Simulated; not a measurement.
# Nb2Co4SO4Zn, a composed functional: a self-consistent calculation at fixed positions

Program: an electronic-structure code (development build), plane waves with its own PAW datasets. The cell is a stack of two films. It was generated, and needn't be a real material.

## Input

Lengths are in Å, energies in eV and positions fractional. Keys for the starting density, mixing and convergence are left out.

```yaml
crystal:
  lattice:
    - [5.044746, -0.001716, -0.00406]
    - [2.523859, -4.378179, 0.017253]
    - [-0.007007, -0.038426, 8.640413]
  atoms:
    - { symbol: Nb, position: [0.702799, 0.33082, 0.242862] }
    - { symbol: Nb, position: [0.038691, 0.685021, 0.349603] }
    - { symbol: Co, position: [0.197733, 0.847774, 0.082349] }
    - { symbol: Co, position: [0.201758, 0.346518, 0.081304] }
    - { symbol: Co, position: [0.382417, 0.008601, 0.297926] }
    - { symbol: Co, position: [0.692197, 0.870875, 0.076277] }
    - { symbol: S, position: [0.947836, 0.234712, 0.899804] }
    - { symbol: O, position: [0.79528, 0.078364, 0.832418] }
    - { symbol: O, position: [0.805411, 0.540765, 0.834981] }
    - { symbol: O, position: [0.26726, 0.062613, 0.839158] }
    - { symbol: O, position: [0.619818, 0.886814, 0.56233] }
    - { symbol: Zn, position: [0.621799, 0.881979, 0.767303] }
kpoints:
  mp_grid: { grid: [4, 4, 2], shift: [0.5, 0.5, 0.0] }
magnetization:
  spin_polarized: false
scf:
  occupations: { method: fermi_dirac, width: 0.0377 }
  lower_state_search: "off"
hamiltonian:
  pseudopotentials: { kind: paw }
  xc: { exchange: r2scan, correlation: pbesol }
basis:
  ecutwfc: 500
```

## Result

- Free energy: -36188.3179 eV per cell, -3015.6932 eV per atom (its zero depends on the PAW datasets)
- Energy extrapolated to zero smearing: -36188.2954 eV per cell
- Valence electrons: 136
- k-points at the start of the run: 16
- Spin: not polarised

Electrons near each atom are the smooth valence density's integral over a sphere (radii in Å: Nb 1.40, Co 1.39, S 1.32, O 0.95, Zn 1.40). The spheres may overlap, only waves up to 11 Å⁻¹ are summed, and the values aren't ionic charges.

| Atom | Electrons |
|---|---|
| Nb 1 | 10.99 |
| Nb 2 | 10.94 |
| Co 3 | 16.83 |
| Co 4 | 16.87 |
| Co 5 | 16.56 |
| Co 6 | 16.68 |
| S 7 | 9.22 |
| O 8 | 6.12 |
| O 9 | 6.24 |
| O 10 | 6.13 |
| O 11 | 5.59 |
| Zn 12 | 14.42 |

Long-wave Fourier components of the smooth valence density, as its integral over the cell times exp(-iG·r), in electrons:

| h k l | d, Å | Re | Im |
|---|---|---|---|
| 0 0 1 | 8.640 | 40.6 | -29.1 |
| 0 1 0 | 4.377 | 32.8 | 13.3 |
| 1 1 0 | 4.372 | -32.6 | -4.37 |
| 1 0 0 | 4.370 | -5.45 | -0.88 |
| 0 0 2 | 4.320 | -13.1 | -5.60 |
| 0 1 1 | 3.919 | 5.64 | -1.27 |
| 1 0 -1 | 3.909 | 30.3 | -6.40 |
| 1 1 1 | 3.906 | 1.76 | -5.39 |
| 1 1 -1 | 3.897 | -8.02 | 0.38 |
| 0 1 -1 | 3.891 | 5.80 | -3.44 |
| 1 0 1 | 3.890 | -14.2 | -7.36 |
| 0 1 2 | 3.088 | 0.51 | 6.58 |
| 1 0 -2 | 3.081 | 19.4 | -13.5 |
| 1 1 2 | 3.078 | 9.32 | 12.9 |

This state isn't known to be the ground state.
